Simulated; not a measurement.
# Pt2, PBE: a self-consistent calculation at fixed positions

Program: an electronic-structure code (development build), plane waves with its own PAW datasets. The system is an isolated atom, molecule or cluster in a periodic box.

## Input

Lengths are in Å, energies in eV and positions fractional. Keys for the starting density, mixing and convergence are left out.

```yaml
crystal:
  lattice:
    - [8.152913, 0.0, 0.0]
    - [0.0, 7.966673, 0.0]
    - [0.0, 0.0, 6.070274]
  atoms:
    - { symbol: Pt, position: [0.734505, 0.566116, 0.73058] }
    - { symbol: Pt, position: [0.460923, 0.660467, 0.852235] }
kpoints:
  mp_grid: { grid: [1, 1, 1], shift: [0.0, 0.0, 0.0] }
magnetization:
  spin_polarized: false
scf:
  occupations: { method: fermi_dirac }
  lower_state_search: "off"
hamiltonian:
  pseudopotentials: { kind: paw }
  xc: pbe
basis:
  ecutwfc: 420
```

## Result

- Free energy: -25038.7127 eV per cell, -12519.3563 eV per atom (its zero depends on the PAW datasets)
- Energy extrapolated to zero smearing: -25038.4808 eV per cell
- Valence electrons: 36
- k-points at the start of the run: 1
- Spin: not polarised

Electrons near each atom are the smooth valence density's integral over a sphere (radii in Å: Pt 1.40). The spheres may overlap, only waves up to 11 Å⁻¹ are summed, and the values aren't ionic charges.

| Atom | Electrons |
|---|---|
| Pt 1 | 16.59 |
| Pt 2 | 16.59 |

Long-wave Fourier components of the smooth valence density, as its integral over the cell times exp(-iG·r), in electrons:

| h k l | d, Å | Re | Im |
|---|---|---|---|
| 1 0 0 | 8.153 | -18.0 | 12.7 |
| 0 1 0 | 7.967 | -24.0 | 20.7 |
| 0 0 1 | 6.070 | 7.48 | 28.1 |
| 1 1 0 | 5.698 | 6.33 | -25.3 |
| 1 -1 0 | 5.698 | 12.7 | 1.25 |
| 1 0 1 | 4.869 | -19.9 | -16.6 |
| 1 0 -1 | 4.869 | 3.39 | 9.17 |
| 0 1 1 | 4.828 | -18.8 | -12.8 |
| 0 1 -1 | 4.828 | 12.6 | 26.0 |
| 1 1 1 | 4.154 | 26.6 | -0.40 |
| 1 1 -1 | 4.154 | -14.1 | -7.78 |
| 1 -1 1 | 4.154 | 3.15 | 19.3 |
| 1 -1 -1 | 4.154 | 0.43 | -1.15 |
| 2 0 0 | 4.077 | -1.23 | 3.46 |

This state isn't known to be the ground state.
